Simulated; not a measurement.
# Al2O4H4, a composed functional: a self-consistent calculation at fixed positions

Program: an electronic-structure code (development build), plane waves with its own PAW datasets. The cell matches entry 9017379 of the Crystallography Open Database, at 1.035 times its volume per atom.

## Input

Lengths are in Å, energies in eV and positions fractional. Keys for the starting density, mixing and convergence are left out.

```yaml
crystal:
  lattice:
    - [1.45477628, 6.19139834, 0.0]
    - [1.45477628, -6.19139834, 0.0]
    - [0.0, 0.0, -3.75227066]
  atoms:
    - { symbol: Al, position: [0.6828, 0.3172, 0.75] }
    - { symbol: Al, position: [0.3172, 0.6828, 0.25] }
    - { symbol: O, position: [0.2902, 0.7098, 0.75] }
    - { symbol: O, position: [0.7098, 0.2902, 0.25] }
    - { symbol: O, position: [0.082, 0.918, 0.75] }
    - { symbol: O, position: [0.918, 0.082, 0.25] }
    - { symbol: H, position: [0.0186, 0.9814, 0.6076] }
    - { symbol: H, position: [0.9814, 0.0186, 0.1076] }
    - { symbol: H, position: [0.9814, 0.0186, 0.3924] }
    - { symbol: H, position: [0.0186, 0.9814, 0.8924] }
kpoints:
  mp_grid: { grid: [6, 6, 5], shift: [0.5, 0.5, 0.0] }
magnetization:
  spin_polarized: false
scf:
  occupations: { method: fermi_dirac }
  lower_state_search: "off"
hamiltonian:
  pseudopotentials: { kind: paw }
  xc:
    exchange: { pbe: { weight: 1.0, kappa: 0.89, mu: 0.1459 } }
    correlation: pbe
basis:
  ecutwfc: 420
```

## Result

- Free energy: -3357.5323 eV per cell, -335.7532 eV per atom (its zero depends on the PAW datasets)
- Energy extrapolated to zero smearing: -3357.5101 eV per cell
- Valence electrons: 34
- k-points at the start of the run: 36
- Spin: not polarised

Electrons near each atom are the smooth valence density's integral over a sphere (radii in Å: Al 1.40, O 0.95, H 0.66). The spheres may overlap, only waves up to 11 Å⁻¹ are summed, and the values aren't ionic charges.

| Atom | Electrons |
|---|---|
| Al 1 | 3.65 |
| Al 2 | 3.65 |
| O 3 | 5.86 |
| O 4 | 5.86 |
| O 5 | 6.19 |
| O 6 | 6.19 |
| H 7 | 1.27 |
| H 8 | 1.27 |
| H 9 | 1.27 |
| H 10 | 1.27 |

Long-wave Fourier components of the smooth valence density, as its integral over the cell times exp(-iG·r), in electrons:

| h k l | d, Å | Re | Im |
|---|---|---|---|
| 1 -1 0 | 6.191 | -3.37 | 0.00 |
| 1 -1 1 | 3.209 | 4.46 | 0.00 |
| 1 -1 -1 | 3.209 | -4.46 | 0.00 |
| 2 -2 0 | 3.096 | 2.75 | 0.00 |
| 1 0 0 | 2.832 | 7.10 | 0.00 |
| 0 1 0 | 2.832 | 7.10 | 0.00 |
| 2 -2 1 | 2.388 | 13.2 | 0.00 |
| 2 -2 -1 | 2.388 | -13.2 | 0.00 |
| 2 -1 0 | 2.378 | 7.17 | 0.00 |
| 1 -2 0 | 2.378 | 7.17 | 0.00 |
| 1 0 1 | 2.261 | 10.5 | 0.00 |
| 1 0 -1 | 2.261 | -10.5 | 0.00 |
| 0 1 1 | 2.261 | -10.5 | 0.00 |
| 0 1 -1 | 2.261 | 10.5 | 0.00 |

This state isn't known to be the ground state.
